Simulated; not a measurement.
# PtCoF6, r2SCAN: a self-consistent calculation at fixed positions

Program: an electronic-structure code (development build), plane waves with its own PAW datasets. The cell is strained, with displaced atoms. It was generated, and needn't be a real material.

## Input

Lengths are in Å, energies in eV and positions fractional. Keys for the starting density, mixing and convergence are left out.

```yaml
crystal:
  lattice:
    - [4.82641, -0.010045, 0.039675]
    - [-2.421904, 4.114277, -0.073587]
    - [0.042327, -2.796641, 4.560424]
  atoms:
    - { symbol: Pt, position: [0.963419, 0.983983, 0.992443] }
    - { symbol: Co, position: [0.508352, 0.981444, 0.489245] }
    - { symbol: F, position: [0.216072, 0.842873, 0.758936] }
    - { symbol: F, position: [0.898696, 0.099517, 0.696425] }
    - { symbol: F, position: [0.689704, 0.560395, 0.787885] }
    - { symbol: F, position: [0.754615, 0.055921, 0.222859] }
    - { symbol: F, position: [0.11152, 0.881543, 0.200475] }
    - { symbol: F, position: [0.34651, 0.467927, 0.217845] }
kpoints:
  mp_grid: { grid: [5, 5, 4], shift: [0.0, 0.5, 0.0] }
magnetization:
  spin_polarized: true
scf:
  occupations: { method: fermi_dirac }
hamiltonian:
  pseudopotentials: { kind: paw }
  xc: r2scan
basis:
  ecutwfc: 500
```

## Result

- Free energy: -22514.2890 eV per cell, -2814.2861 eV per atom (its zero depends on the PAW datasets)
- Energy extrapolated to zero smearing: -22514.2886 eV per cell
- Valence electrons: 77
- k-points at the start of the run: 51
- Spin: collinear
- Total spin moment of the cell: about 3.0 μB

Electrons near each atom are the smooth valence density's integral over a sphere (radii in Å: Pt 1.40, Co 1.39, F 0.96). The spheres may overlap, only waves up to 11 Å⁻¹ are summed, and the values aren't ionic charges. The spin moments are the program's own, from other spheres that don't overlap.

| Atom | Electrons | Spin moment, μB |
|---|---|---|
| Pt 1 | 21.17 | 0.03 |
| Co 2 | 16.85 | 2.48 |
| F 3 | 6.84 | 0.03 |
| F 4 | 6.80 | 0.05 |
| F 5 | 7.41 | 0.02 |
| F 6 | 7.20 | 0.03 |
| F 7 | 6.97 | 0.01 |
| F 8 | 6.92 | 0.06 |

Long-wave Fourier components of the smooth valence density, as the integral over the cell of the density times exp(-iG·r), in electrons:

| h k l | d, Å | Re | Im |
|---|---|---|---|
| 0 0 1 | 4.523 | 3.45 | -0.29 |
| 1 0 0 | 3.973 | 4.07 | 4.05 |
| 0 1 -1 | 3.960 | 0.63 | 4.08 |
| 1 -1 0 | 3.955 | 4.14 | 5.02 |
| 1 -1 1 | 3.595 | 33.1 | -3.93 |
| 1 0 -1 | 3.541 | 29.1 | -3.26 |
| 0 1 0 | 3.475 | 31.5 | 7.08 |
| 0 1 -2 | 2.649 | 18.6 | 2.31 |
| 1 0 1 | 2.629 | 14.8 | 3.67 |
| 1 -1 -1 | 2.597 | 15.1 | -3.28 |
| 2 -1 0 | 2.413 | 8.69 | 1.82 |
| 1 -2 1 | 2.386 | 6.61 | -4.51 |
| 1 1 -1 | 2.378 | 4.77 | 1.91 |
| 1 -1 2 | 2.303 | -1.11 | 0.75 |

This state isn't known to be the ground state.
